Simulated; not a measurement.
# Al3Y3Ge2Ni, LDA: a self-consistent calculation at fixed positions

Program: an electronic-structure code (development build), plane waves with its own PAW datasets. The cell is disordered. It was generated, and needn't be a real material.

## Input

Lengths are in Å, energies in eV and positions fractional. Keys for the starting density, mixing and convergence are left out.

```yaml
crystal:
  lattice:
    - [6.880923, 0.855802, 0.302928]
    - [0.349794, 5.908982, 1.16955]
    - [1.143135, -0.588577, 5.047162]
  atoms:
    - { symbol: Al, position: [0.611944, 0.127817, 0.095887] }
    - { symbol: Al, position: [0.269579, 0.11246, 0.750866] }
    - { symbol: Al, position: [0.389329, 0.683652, 0.620774] }
    - { symbol: "Y", position: [0.943492, 0.795009, 0.783183] }
    - { symbol: "Y", position: [0.185246, 0.446123, 0.279383] }
    - { symbol: "Y", position: [0.728346, 0.29664, 0.540805] }
    - { symbol: Ge, position: [0.727089, 0.774713, 0.356144] }
    - { symbol: Ge, position: [0.302317, 0.940519, 0.213607] }
    - { symbol: Ni, position: [0.571041, 0.596466, 0.001091] }
kpoints:
  mp_grid: { grid: [3, 3, 4], shift: [0.0, 0.5, 0.0] }
magnetization:
  spin_polarized: false
scf:
  occupations: { method: fermi_dirac }
  lower_state_search: "off"
hamiltonian:
  pseudopotentials: { kind: paw }
  xc: lda
basis:
  ecutwfc: 420
```

## Result

- Free energy: -26980.7599 eV per cell, -2997.8622 eV per atom (its zero depends on the PAW datasets)
- Energy extrapolated to zero smearing: -26980.6530 eV per cell
- Valence electrons: 88
- k-points at the start of the run: 19
- Spin: not polarised

Electrons near each atom are the smooth valence density's integral over a sphere (radii in Å: Al 1.40, Y 1.40, Ge 1.40, Ni 1.38). The spheres may overlap, only waves up to 11 Å⁻¹ are summed, and the values aren't ionic charges.

| Atom | Electrons |
|---|---|
| Al 1 | 2.17 |
| Al 2 | 1.94 |
| Al 3 | 2.19 |
| Y 4 | 8.88 |
| Y 5 | 8.88 |
| Y 6 | 8.91 |
| Ge 7 | 13.05 |
| Ge 8 | 13.00 |
| Ni 9 | 17.44 |

Long-wave Fourier components of the smooth valence density, as its integral over the cell times exp(-iG·r), in electrons:

| h k l | d, Å | Re | Im |
|---|---|---|---|
| 1 0 0 | 6.629 | -13.9 | 9.60 |
| 0 1 0 | 5.921 | -6.33 | 22.6 |
| 0 0 1 | 5.043 | 4.01 | -17.3 |
| 1 1 0 | 4.846 | -1.31 | -13.4 |
| 1 0 1 | 4.561 | -22.7 | 1.80 |
| 1 -1 0 | 4.084 | 15.2 | -4.38 |
| 0 1 1 | 3.930 | -1.46 | 5.78 |
| 1 1 1 | 3.928 | -2.40 | 0.89 |
| 0 1 -1 | 3.755 | -12.0 | 12.8 |
| 1 0 -1 | 3.625 | -2.36 | -13.6 |
| 1 -1 1 | 3.364 | 17.7 | 0.08 |
| 2 0 0 | 3.314 | -14.8 | -9.60 |
| 1 1 -1 | 3.178 | 18.1 | -24.7 |
| 2 1 0 | 3.128 | -10.5 | 21.9 |

This state isn't known to be the ground state.
